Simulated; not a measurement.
# Si4Sm2Fe2, PBE +U: a self-consistent calculation at fixed positions

Program: an electronic-structure code (development build), plane waves with its own PAW datasets. The cell is a known structure type with other elements put in, at an estimated volume. It was generated, and needn't be a real material.

## Input

Lengths are in Å, energies in eV and positions fractional. Keys for the starting density, mixing and convergence are left out.

```yaml
crystal:
  lattice:
    - [4.06838331, 0.0, 0.0]
    - [2.03419115, -8.66987795, 0.0]
    - [0.0, 0.0, -3.99233786]
  atoms:
    - { symbol: Si, position: [0.465, 0.07, 0.75] }
    - { symbol: Si, position: [0.535, 0.93, 0.25] }
    - { symbol: Sm, position: [0.1013, 0.7974, 0.75], spin: 5.0 }
    - { symbol: Sm, position: [0.8987, 0.2026, 0.25], spin: -5.0 }
    - { symbol: Si, position: [0.3246, 0.3508, 0.75] }
    - { symbol: Si, position: [0.6754, 0.6492, 0.25] }
    - { symbol: Fe, position: [0.751, 0.498, 0.75], spin: 4.0 }
    - { symbol: Fe, position: [0.249, 0.502, 0.25], spin: -4.0 }
kpoints:
  mp_grid: { grid: [5, 2, 5], shift: [0.0, 0.5, 0.5] }
magnetization:
  spin_polarized: true
scf:
  occupations: { method: methfessel_paxton, width: 0.0184 }
hamiltonian:
  pseudopotentials: { kind: paw }
  xc: pbe
  hubbard:
    projectors: all-electron-ortho-atomic
    sites: [{ species: Fe, l: d, u_eff: 4.62 }]
basis:
  ecutwfc: 420
```

## Result

- Free energy: -27991.8864 eV per cell, -3498.9858 eV per atom (its zero depends on the PAW datasets)
- Energy extrapolated to zero smearing: -27991.8864 eV per cell
- Valence electrons: 80
- k-points at the start of the run: 15
- Spin: collinear
- Total spin moment of the cell: about 0.0 μB

Electrons near each atom are the smooth valence density's integral over a sphere (radii in Å: Si 1.40, Sm 1.40, Fe 1.40). The spheres may overlap, only waves up to 11 Å⁻¹ are summed, and the values aren't ionic charges. The spin moments are the program's own, from other spheres that don't overlap.

| Atom | Electrons | Spin moment, μB |
|---|---|---|
| Si 1 | 3.59 | 0.00 |
| Si 2 | 3.59 | 0.00 |
| Sm 3 | 13.81 | 5.50 |
| Sm 4 | 13.81 | -5.51 |
| Si 5 | 3.68 | 0.00 |
| Si 6 | 3.68 | 0.00 |
| Fe 7 | 15.76 | 2.65 |
| Fe 8 | 15.75 | -2.65 |

Long-wave Fourier components of the smooth valence density, as its integral over the cell times exp(-iG·r), in electrons:

| h k l | d, Å | Re | Im |
|---|---|---|---|
| 0 1 0 | 8.670 | -19.8 | 0.00 |
| 0 2 0 | 4.335 | 9.23 | 0.00 |
| 1 0 0 | 3.961 | 12.2 | 0.00 |
| 1 1 0 | 3.961 | 12.2 | 0.00 |
| 0 1 1 | 3.626 | -15.1 | 0.00 |
| 0 1 -1 | 3.626 | 15.1 | 0.00 |
| 1 2 0 | 3.327 | -6.23 | 0.00 |
| 1 -1 0 | 3.327 | -6.23 | 0.00 |
| 0 2 1 | 2.937 | -10.6 | 0.00 |
| 0 2 -1 | 2.937 | 10.6 | 0.00 |
| 0 3 0 | 2.890 | -33.0 | 0.00 |
| 1 0 1 | 2.812 | -10.4 | 0.00 |
| 1 0 -1 | 2.812 | 10.4 | 0.00 |
| 1 1 1 | 2.812 | 10.4 | 0.00 |

This state isn't known to be the ground state. An open f shell has many self-consistent states, and a run often ends in a higher one.
